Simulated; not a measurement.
# Ge2Se4F6ScV, PBE: a self-consistent calculation at fixed positions

Program: an electronic-structure code (development build), plane waves with its own PAW datasets. The cell is a stack of two films. It was generated, and needn't be a real material.

## Input

Lengths are in Å, energies in eV and positions fractional. Keys for the starting density, mixing and convergence are left out.

```yaml
crystal:
  lattice:
    - [6.191523, -0.06957, -0.021761]
    - [2.652786, 5.105201, 0.014709]
    - [-0.036495, 0.049337, 10.490485]
  atoms:
    - { symbol: Ge, position: [0.380239, 0.408625, 0.259408] }
    - { symbol: Se, position: [0.284768, 0.183728, 0.429144] }
    - { symbol: Se, position: [0.456108, 0.044879, 0.049386] }
    - { symbol: Se, position: [0.054876, 0.78746, 0.177306] }
    - { symbol: Se, position: [0.6572, 0.502058, 0.303265] }
    - { symbol: Ge, position: [0.981758, 0.078465, 0.372461] }
    - { symbol: F, position: [0.280016, 0.516505, 0.845231] }
    - { symbol: F, position: [0.810049, 0.46192, 0.832] }
    - { symbol: F, position: [0.646375, 0.800825, 0.596257] }
    - { symbol: F, position: [0.096767, 0.8272, 0.606439] }
    - { symbol: F, position: [0.616369, 0.303817, 0.598899] }
    - { symbol: F, position: [0.269836, 0.012496, 0.826816] }
    - { symbol: Sc, position: [0.131201, 0.318544, 0.940222] }
    - { symbol: V, position: [0.449098, 0.66468, 0.727445] }
kpoints:
  mp_grid: { grid: [3, 4, 2], shift: [0.0, 0.5, 0.0] }
magnetization:
  spin_polarized: false
scf:
  occupations: { method: fermi_dirac }
  lower_state_search: "off"
hamiltonian:
  pseudopotentials: { kind: paw }
  xc: pbe
basis:
  ecutwfc: 420
```

## Result

- Free energy: -40365.6789 eV per cell, -2883.2628 eV per atom (its zero depends on the PAW datasets)
- Energy extrapolated to zero smearing: -40365.4674 eV per cell
- Valence electrons: 158
- k-points at the start of the run: 12
- Spin: not polarised

Electrons near each atom are the smooth valence density's integral over a sphere (radii in Å: Ge 1.40, Se 1.40, F 0.96, Sc 1.40, V 1.40). The spheres may overlap, only waves up to 11 Å⁻¹ are summed, and the values aren't ionic charges.

| Atom | Electrons |
|---|---|
| Ge 1 | 13.27 |
| Se 2 | 14.94 |
| Se 3 | 15.06 |
| Se 4 | 14.96 |
| Se 5 | 15.23 |
| Ge 6 | 12.74 |
| F 7 | 6.70 |
| F 8 | 6.66 |
| F 9 | 6.53 |
| F 10 | 6.53 |
| F 11 | 6.54 |
| F 12 | 6.71 |
| Sc 13 | 9.97 |
| V 14 | 11.51 |

Long-wave Fourier components of the smooth valence density, as its integral over the cell times exp(-iG·r), in electrons:

| h k l | d, Å | Re | Im |
|---|---|---|---|
| 0 0 1 | 10.490 | -6.16 | -16.7 |
| 1 0 0 | 5.526 | -15.5 | -28.2 |
| 0 0 2 | 5.245 | -19.0 | 14.6 |
| 0 1 0 | 5.135 | -3.47 | -9.28 |
| 1 1 0 | 5.072 | 6.28 | -7.50 |
| 1 0 -1 | 4.910 | -0.26 | -3.77 |
| 1 0 1 | 4.868 | 0.72 | -19.4 |
| 0 1 1 | 4.629 | -14.3 | 0.22 |
| 0 1 -1 | 4.595 | 11.3 | 7.58 |
| 1 1 -1 | 4.567 | -37.3 | 12.6 |
| 1 1 1 | 4.565 | -2.69 | -0.08 |
| 1 0 -2 | 3.824 | -6.64 | -15.2 |
| 1 0 2 | 3.784 | 14.9 | 5.11 |
| 0 1 2 | 3.686 | 68.2 | -34.9 |

This state isn't known to be the ground state.
